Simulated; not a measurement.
# RhNLi, a composed functional: a self-consistent calculation at fixed positions

Program: an electronic-structure code (development build), plane waves with its own PAW datasets. The cell is a known structure type with other elements put in, at an estimated volume. It was generated, and needn't be a real material.

## Input

Lengths are in Å, energies in eV and positions fractional. Keys for the starting density, mixing and convergence are left out.

```yaml
crystal:
  lattice:
    - [1.913719, 3.314655, 0.0]
    - [-1.913719, 3.314655, 0.0]
    - [0.0, 0.0, 3.60541]
  atoms:
    - { symbol: Rh, position: [0.6667, 0.6666, 0.0] }
    - { symbol: "N", position: [0.6667, 0.6666, 0.5] }
    - { symbol: Li, position: [0.0, 0.0, 0.5] }
kpoints:
  mp_grid: { grid: [5, 5, 5], shift: [0.0, 0.0, 0.5] }
magnetization:
  spin_polarized: false
scf:
  occupations: { method: methfessel_paxton, width: 0.0336 }
  lower_state_search: "off"
hamiltonian:
  pseudopotentials: { kind: paw }
  xc:
    exchange: { pbe: { weight: 1.0, kappa: 0.52, mu: 0.1376 } }
    correlation: pbesol
basis:
  ecutwfc: 420
```

## Result

- Free energy: -6928.1337 eV per cell, -2309.3779 eV per atom (its zero depends on the PAW datasets)
- Energy extrapolated to zero smearing: -6928.1336 eV per cell
- Valence electrons: 25
- k-points at the start of the run: 27
- Spin: not polarised

Electrons near each atom are the smooth valence density's integral over a sphere (radii in Å: Rh 1.40, N 1.02, Li 1.40). The spheres may overlap, only waves up to 11 Å⁻¹ are summed, and the values aren't ionic charges.

| Atom | Electrons |
|---|---|
| Rh 1 | 16.81 |
| N 2 | 5.06 |
| Li 3 | 2.89 |

Long-wave Fourier components of the smooth valence density, as its integral over the cell times exp(-iG·r), in electrons:

| h k l | d, Å | Re | Im |
|---|---|---|---|
| 0 0 1 | 3.605 | 6.37 | 0.00 |
| 0 1 0 | 3.315 | -5.57 | 13.0 |
| 1 0 0 | 3.315 | -5.56 | 13.0 |
| 1 1 0 | 3.315 | -5.56 | -13.0 |
| 0 1 1 | 2.440 | -4.63 | 5.16 |
| 0 1 -1 | 2.440 | -4.63 | 5.16 |
| 1 0 1 | 2.440 | -4.63 | 5.16 |
| 1 0 -1 | 2.440 | -4.63 | 5.16 |
| 1 1 1 | 2.440 | -4.63 | -5.16 |
| 1 1 -1 | 2.440 | -4.63 | -5.16 |
| 1 -1 0 | 1.914 | 9.48 | -0.01 |
| 1 2 0 | 1.914 | 9.48 | 0.01 |
| 2 1 0 | 1.914 | 9.48 | 0.00 |
| 0 0 2 | 1.803 | 8.77 | 0.00 |

This state isn't known to be the ground state.
